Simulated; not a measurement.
# Pb4Cl8, r2SCAN: a self-consistent calculation at fixed positions

Program: an electronic-structure code (development build), plane waves with its own PAW datasets. The cell is a slab in vacuum. It was generated, and needn't be a real material.

## Input

Lengths are in Å, energies in eV and positions fractional. Keys for the starting density, mixing and convergence are left out.

```yaml
crystal:
  lattice:
    - [9.047117, 0.0, 0.0]
    - [-0.003833, 7.572082, 0.0]
    - [0.0, 0.0, 19.88696417]
  atoms:
    - { symbol: Pb, position: [0.106525, 0.2632, 0.45793255] }
    - { symbol: Pb, position: [0.912484, 0.750608, 0.53999917] }
    - { symbol: Pb, position: [0.600006, 0.222541, 0.54780817] }
    - { symbol: Pb, position: [0.413182, 0.761177, 0.4391512] }
    - { symbol: Cl, position: [0.085097, 0.881151, 0.42741567] }
    - { symbol: Cl, position: [0.961878, 0.155669, 0.55166383] }
    - { symbol: Cl, position: [0.564342, 0.671022, 0.55794301] }
    - { symbol: Cl, position: [0.450014, 0.365634, 0.43899217] }
    - { symbol: Cl, position: [0.833759, 0.536659, 0.45921604] }
    - { symbol: Cl, position: [0.161198, 0.564313, 0.57258434] }
    - { symbol: Cl, position: [0.330119, 0.969671, 0.53741663] }
    - { symbol: Cl, position: [0.654724, 0.982697, 0.4538003] }
kpoints:
  mp_grid: { grid: [2, 3, 1], shift: [0.0, 0.5, 0.0] }
magnetization:
  spin_polarized: false
scf:
  occupations: { method: gaussian, width: 0.0189 }
  lower_state_search: "off"
hamiltonian:
  pseudopotentials: { kind: paw }
  xc: r2scan
efield:
  axis: 3
  dipole_correction: true
  amplitude: 0.252
basis:
  ecutwfc: 500
```

## Result

- Free energy: -56364.8397 eV per cell, -4697.0700 eV per atom (its zero depends on the PAW datasets)
- Energy extrapolated to zero smearing: -56364.8397 eV per cell
- Valence electrons: 112
- k-points at the start of the run: 4
- Spin: not polarised

Electrons near each atom are the smooth valence density's integral over a sphere (radii in Å: Pb 1.40, Cl 1.28). The spheres may overlap, only waves up to 11 Å⁻¹ are summed, and the values aren't ionic charges.

| Atom | Electrons |
|---|---|
| Pb 1 | 11.79 |
| Pb 2 | 11.88 |
| Pb 3 | 11.71 |
| Pb 4 | 11.78 |
| Cl 5 | 6.20 |
| Cl 6 | 6.26 |
| Cl 7 | 6.19 |
| Cl 8 | 6.19 |
| Cl 9 | 6.28 |
| Cl 10 | 6.16 |
| Cl 11 | 6.20 |
| Cl 12 | 6.23 |

Long-wave Fourier components of the smooth valence density, as its integral over the cell times exp(-iG·r), in electrons:

| h k l | d, Å | Re | Im |
|---|---|---|---|
| 0 0 1 | 19.887 | -104 | -1.33 |
| 0 0 2 | 9.944 | 82.8 | 2.10 |
| 1 0 0 | 9.047 | -0.63 | -1.94 |
| 1 0 1 | 8.235 | -4.54 | 2.95 |
| 1 0 -1 | 8.235 | 5.32 | -0.69 |
| 0 1 0 | 7.572 | 3.38 | 6.21 |
| 0 1 1 | 7.077 | -2.67 | -6.52 |
| 0 1 -1 | 7.077 | -4.18 | -3.94 |
| 1 0 2 | 6.692 | 9.29 | -2.18 |
| 1 0 -2 | 6.692 | -8.63 | 4.09 |
| 0 0 3 | 6.629 | -53.5 | -1.97 |
| 0 1 2 | 6.024 | 2.40 | 4.43 |
| 0 1 -2 | 6.024 | 4.61 | 0.91 |
| 1 -1 0 | 5.808 | -1.98 | 0.10 |

This state isn't known to be the ground state.
